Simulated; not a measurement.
# O6Bi2Cu2, r2SCAN: a self-consistent calculation at fixed positions

Program: an electronic-structure code (development build), plane waves with its own PAW datasets. The cell is a known structure type with other elements put in, then strained and with its atoms displaced. It was generated, and needn't be a real material.

## Input

Lengths are in Å, energies in eV and positions fractional. Keys for the starting density, mixing and convergence are left out.

```yaml
crystal:
  lattice:
    - [5.519608, -0.000788, -0.009241]
    - [-2.760487, 4.797778, 0.024036]
    - [-0.008346, -3.1769, 5.259346]
  atoms:
    - { symbol: O, position: [0.546502, 0.483335, 0.796003] }
    - { symbol: O, position: [0.312788, 0.829103, 0.777586] }
    - { symbol: O, position: [0.910803, 0.250823, 0.78392] }
    - { symbol: O, position: [0.456576, 0.547278, 0.234812] }
    - { symbol: O, position: [0.691035, 0.187845, 0.227706] }
    - { symbol: O, position: [0.073577, 0.758068, 0.227915] }
    - { symbol: Bi, position: [0.336938, 0.675898, 0.996721] }
    - { symbol: Bi, position: [0.675171, 0.318651, 0.966071] }
    - { symbol: Cu, position: [0.144561, 0.286824, 0.389397] }
    - { symbol: Cu, position: [0.871213, 0.741114, 0.587977] }
kpoints:
  mp_grid: { grid: [4, 5, 4], shift: [0.5, 0.0, 0.0] }
magnetization:
  spin_polarized: false
scf:
  occupations: { method: fermi_dirac, width: 0.0187 }
  lower_state_search: "off"
hamiltonian:
  pseudopotentials: { kind: paw }
  xc: r2scan
basis:
  ecutwfc: 500
```

## Result

- Free energy: -41483.9222 eV per cell, -4148.3922 eV per atom (its zero depends on the PAW datasets)
- Energy extrapolated to zero smearing: -41483.9187 eV per cell
- Valence electrons: 104
- k-points at the start of the run: 40
- Spin: not polarised

Electrons near each atom are the smooth valence density's integral over a sphere (radii in Å: O 0.95, Bi 1.40, Cu 1.40). The spheres may overlap, only waves up to 11 Å⁻¹ are summed, and the values aren't ionic charges.

| Atom | Electrons |
|---|---|
| O 1 | 5.77 |
| O 2 | 5.77 |
| O 3 | 5.89 |
| O 4 | 5.61 |
| O 5 | 5.67 |
| O 6 | 5.67 |
| Bi 7 | 13.38 |
| Bi 8 | 13.68 |
| Cu 9 | 17.98 |
| Cu 10 | 17.91 |

Long-wave Fourier components of the smooth valence density, as its integral over the cell times exp(-iG·r), in electrons:

| h k l | d, Å | Re | Im |
|---|---|---|---|
| 0 0 1 | 5.272 | 0.78 | 0.25 |
| 1 -1 0 | 4.589 | 3.18 | 1.49 |
| 0 1 -1 | 4.580 | 7.41 | -3.05 |
| 1 0 0 | 4.580 | 6.30 | -0.08 |
| 0 1 0 | 4.116 | -18.8 | 1.02 |
| 1 0 -1 | 4.091 | -13.3 | 2.16 |
| 1 -1 1 | 4.081 | -17.2 | -1.41 |
| 1 -1 -1 | 3.058 | -36.1 | 2.90 |
| 1 0 1 | 3.050 | -36.8 | -1.14 |
| 0 1 -2 | 3.039 | -34.2 | 9.19 |
| 1 -2 1 | 2.768 | 29.6 | 5.04 |
| 1 1 -1 | 2.767 | 30.8 | -7.96 |
| 2 -1 0 | 2.760 | 31.6 | -2.85 |
| 0 1 1 | 2.651 | -16.0 | -0.54 |

This state isn't known to be the ground state.
